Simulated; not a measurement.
# LuCsS2, HSE06 with spin-orbit coupling: a self-consistent calculation at fixed positions

Program: an electronic-structure code (development build), plane waves with its own PAW datasets. The cell is a known structure type with other elements put in, then strained and with its atoms displaced. It was generated, and needn't be a real material.

## Input

Lengths are in Å, energies in eV and positions fractional. Keys for the starting density, mixing and convergence are left out.

```yaml
crystal:
  lattice:
    - [4.208801, 0.122112, -0.000178]
    - [-1.998648, 3.496049, -0.04451]
    - [-2.069479, 1.029572, 7.599102]
  atoms:
    - { symbol: Lu, position: [0.487055, 0.495444, 0.498913] }
    - { symbol: Cs, position: [0.017569, 0.025433, 0.995028] }
    - { symbol: S, position: [0.264979, 0.784007, 0.710946] }
    - { symbol: S, position: [0.792067, 0.248358, 0.294858] }
kpoints:
  mp_grid: { grid: [3, 3, 1], shift: [0, 0, 0] }
magnetization:
  noncollinear: true
  spin_orbit: true
scf:
  occupations: { method: fermi_dirac, width: 0.0459 }
hamiltonian:
  pseudopotentials: { kind: paw_fr }
  xc: hse06
basis:
  ecutwfc: 420
```

## Result

The hybrid ran on the mesh above. Its free energy and density were then corrected to a 5×5×3 mesh, by adding the change that a PBE run showed between the two meshes.

- Free energy: -22219.8107 eV per cell, -5554.9527 eV per atom (its zero depends on the PAW datasets)
- Valence electrons: 46
- k-points at the start of the run: 5
- Spin: spinor wavefunctions, with every site's spin moment under 0.01 μB

Electrons near each atom are the smooth valence density's integral over a sphere (radii in Å: Lu 1.40, Cs 1.40, S 1.32). The spheres may overlap, only waves up to 11 Å⁻¹ are summed, and the values aren't ionic charges.

| Atom | Electrons |
|---|---|
| Lu 1 | 22.60 |
| Cs 2 | 6.75 |
| S 3 | 5.36 |
| S 4 | 5.35 |

Long-wave Fourier components of the smooth valence density, as its integral over the cell times exp(-iG·r), in electrons:

| h k l | d, Å | Re | Im |
|---|---|---|---|
| 0 0 1 | 7.612 | -18.5 | 0.13 |
| 0 0 2 | 3.806 | 17.1 | 0.77 |
| 1 0 0 | 3.659 | -14.0 | -2.11 |
| 1 0 -1 | 3.545 | 15.8 | 1.94 |
| 0 1 0 | 3.523 | -13.8 | -1.25 |
| 1 -1 -1 | 3.479 | -14.0 | -0.81 |
| 1 -1 0 | 3.383 | 15.6 | 1.65 |
| 0 1 1 | 3.368 | 15.5 | 0.95 |
| 1 0 1 | 3.096 | 25.8 | 0.21 |
| 0 1 -1 | 3.050 | 25.5 | -0.65 |
| 1 -1 -2 | 2.983 | 25.1 | 0.42 |
| 1 0 -2 | 2.899 | -11.8 | -1.95 |
| 1 -1 1 | 2.810 | -11.8 | -1.00 |
| 0 1 2 | 2.770 | -12.0 | -1.22 |

This state isn't known to be the ground state.
